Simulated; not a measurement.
# Zn7S8, PBE: a self-consistent calculation at fixed positions

Program: an electronic-structure code (development build), plane waves with its own PAW datasets. The cell is a crystal's, with a point defect. It was generated, and needn't be a real material.

## Input

Lengths are in Å, energies in eV and positions fractional. Keys for the starting density, mixing and convergence are left out.

```yaml
crystal:
  lattice:
    - [0.0, 5.40500221, 5.40500221]
    - [5.40500221, 0.0, 5.40500221]
    - [5.40500221, 5.40500221, 0.0]
  atoms:
    - { symbol: Zn, position: [0.0, 0.0, 0.5] }
    - { symbol: Zn, position: [0.0, 0.5, 0.0] }
    - { symbol: Zn, position: [0.0, 0.5, 0.5] }
    - { symbol: Zn, position: [0.5, 0.0, 0.0] }
    - { symbol: Zn, position: [0.5, 0.0, 0.5] }
    - { symbol: Zn, position: [0.5, 0.5, 0.0] }
    - { symbol: Zn, position: [0.5, 0.5, 0.5] }
    - { symbol: S, position: [0.12875573, 0.12875573, 0.12875573], spin: 0.5 }
    - { symbol: S, position: [0.12875573, 0.12875573, 0.61373281], spin: 0.5 }
    - { symbol: S, position: [0.12875573, 0.61373281, 0.12875573], spin: 0.5 }
    - { symbol: S, position: [0.125, 0.625, 0.625] }
    - { symbol: S, position: [0.61373281, 0.12875573, 0.12875573], spin: 0.5 }
    - { symbol: S, position: [0.625, 0.125, 0.625] }
    - { symbol: S, position: [0.625, 0.625, 0.125] }
    - { symbol: S, position: [0.625, 0.625, 0.625] }
kpoints:
  mp_grid: { grid: [3, 3, 3], shift: [0.0, 0.0, 0.0] }
magnetization:
  spin_polarized: true
scf:
  occupations: { method: fermi_dirac, width: 0.0154 }
hamiltonian:
  pseudopotentials: { kind: paw }
  xc: pbe
basis:
  ecutwfc: 420
```

## Result

- Free energy: -30458.8133 eV per cell, -2030.5876 eV per atom (its zero depends on the PAW datasets)
- Energy extrapolated to zero smearing: -30458.8087 eV per cell
- Valence electrons: 132
- k-points at the start of the run: 4
- Spin: collinear
- Total spin moment of the cell: about 1.5 μB

Electrons near each atom are the smooth valence density's integral over a sphere (radii in Å: Zn 1.40, S 1.32). The spheres may overlap, only waves up to 11 Å⁻¹ are summed, and the values aren't ionic charges. The spin moments are the program's own, from other spheres that don't overlap.

| Atom | Electrons | Spin moment, μB |
|---|---|---|
| Zn 1 | 11.49 | 0.01 |
| Zn 2 | 11.49 | 0.01 |
| Zn 3 | 11.49 | 0.01 |
| Zn 4 | 11.49 | 0.01 |
| Zn 5 | 11.49 | 0.01 |
| Zn 6 | 11.49 | 0.01 |
| Zn 7 | 11.45 | 0.00 |
| S 8 | 5.29 | 0.23 |
| S 9 | 5.29 | 0.23 |
| S 10 | 5.29 | 0.23 |
| S 11 | 5.45 | 0.01 |
| S 12 | 5.29 | 0.23 |
| S 13 | 5.45 | 0.01 |
| S 14 | 5.45 | 0.01 |
| S 15 | 5.45 | 0.01 |

Long-wave Fourier components of the smooth valence density, as its integral over the cell times exp(-iG·r), in electrons:

| h k l | d, Å | Re | Im |
|---|---|---|---|
| 0 0 1 | 6.241 | -11.2 | -0.53 |
| 0 1 0 | 6.241 | -11.2 | -0.53 |
| 1 0 0 | 6.241 | -11.2 | -0.53 |
| 1 1 1 | 6.241 | -11.2 | 0.53 |
| 0 1 1 | 5.405 | -11.3 | 0.00 |
| 1 0 1 | 5.405 | -11.3 | 0.00 |
| 1 1 0 | 5.405 | -11.3 | 0.00 |
| 0 1 -1 | 3.822 | -9.28 | 0.00 |
| 1 0 -1 | 3.822 | -9.28 | 0.00 |
| 1 1 2 | 3.822 | -9.28 | 0.00 |
| 1 2 1 | 3.822 | -9.28 | 0.00 |
| 1 -1 0 | 3.822 | -9.28 | 0.00 |
| 2 1 1 | 3.822 | -9.28 | 0.00 |
| 0 1 2 | 3.259 | -8.77 | 0.20 |

This state isn't known to be the ground state.
